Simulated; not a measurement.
# NiFe2Cl6, PBE +U: a self-consistent calculation at fixed positions

Program: an electronic-structure code (development build), plane waves with its own PAW datasets. The cell is a known structure type with other elements put in, at an estimated volume. It was generated, and needn't be a real material.

## Input

Lengths are in Å, energies in eV and positions fractional. Keys for the starting density, mixing and convergence are left out.

```yaml
crystal:
  lattice:
    - [0.0, 4.53471669, 4.53471669]
    - [4.53471669, 0.0, 4.53471669]
    - [4.53471669, 4.53471669, 0.0]
  atoms:
    - { symbol: Ni, position: [0.0, 0.0, 0.0], spin: -2.0 }
    - { symbol: Fe, position: [0.25, 0.25, 0.25], spin: 4.0 }
    - { symbol: Fe, position: [0.75, 0.75, 0.75], spin: 4.0 }
    - { symbol: Cl, position: [0.77, 0.23, 0.23], spin: 0.0 }
    - { symbol: Cl, position: [0.23, 0.77, 0.23], spin: 0.0 }
    - { symbol: Cl, position: [0.23, 0.77, 0.77], spin: 0.0 }
    - { symbol: Cl, position: [0.77, 0.23, 0.77], spin: 0.0 }
    - { symbol: Cl, position: [0.23, 0.23, 0.77], spin: 0.0 }
    - { symbol: Cl, position: [0.77, 0.77, 0.23], spin: 0.0 }
kpoints:
  mp_grid: { grid: [4, 4, 4], shift: [0.0, 0.0, 0.0] }
magnetization:
  spin_polarized: true
scf:
  occupations: { method: tetrahedron }
hamiltonian:
  pseudopotentials: { kind: paw }
  xc: pbe
  hubbard:
    projectors: all-electron-ortho-atomic
    sites:
      - { species: Fe, l: d, u_eff: 6.57 }
      - { species: Ni, l: d, u_eff: 3.18 }
      - { species: Cl, l: p, u_eff: 0.0 }
    v: [{ species: [Fe, Cl], l: [d, p], v: 0.56, r_cut: 3.854 }]
basis:
  ecutwfc: 420
```

## Result

- Free energy: -21272.5928 eV per cell, -2363.6214 eV per atom (its zero depends on the PAW datasets)
- Valence electrons: 92
- k-points at the start of the run: 36 (the crystal's symmetry wasn't imposed)
- Spin: collinear
- Total spin moment of the cell: about 7.1 μB

Electrons near each atom are the smooth valence density's integral over a sphere (radii in Å: Ni 1.38, Fe 1.40, Cl 1.28). The spheres may overlap, only waves up to 11 Å⁻¹ are summed, and the values aren't ionic charges. The spin moments are the program's own, from other spheres that don't overlap.

| Atom | Electrons | Spin moment, μB |
|---|---|---|
| Ni 1 | 19.19 | -1.01 |
| Fe 2 | 14.32 | 4.08 |
| Fe 3 | 14.32 | 4.08 |
| Cl 4 | 6.32 | -0.04 |
| Cl 5 | 6.32 | -0.04 |
| Cl 6 | 6.32 | -0.04 |
| Cl 7 | 6.32 | -0.04 |
| Cl 8 | 6.32 | -0.04 |
| Cl 9 | 6.32 | -0.04 |

Long-wave Fourier components of the smooth valence density, as its integral over the cell times exp(-iG·r), in electrons:

| h k l | d, Å | Re | Im |
|---|---|---|---|
| 0 0 1 | 5.236 | 20.3 | 0.00 |
| 0 1 0 | 5.236 | 20.3 | 0.00 |
| 1 0 0 | 5.236 | 20.3 | 0.00 |
| 1 1 1 | 5.236 | 20.3 | 0.00 |
| 0 1 1 | 4.535 | 0.05 | 0.00 |
| 0 1 -1 | 3.207 | 29.7 | 0.00 |
| 1 0 -1 | 3.207 | 29.7 | 0.00 |
| 1 1 2 | 3.207 | 29.7 | 0.00 |
| 1 2 1 | 3.207 | 29.7 | 0.00 |
| 1 -1 0 | 3.207 | 29.7 | 0.00 |
| 2 1 1 | 3.207 | 29.7 | 0.00 |
| 0 1 2 | 2.735 | 12.2 | 0.00 |
| 0 2 1 | 2.735 | 12.2 | 0.00 |
| 1 0 2 | 2.735 | 12.2 | 0.14 |

This state isn't known to be the ground state.
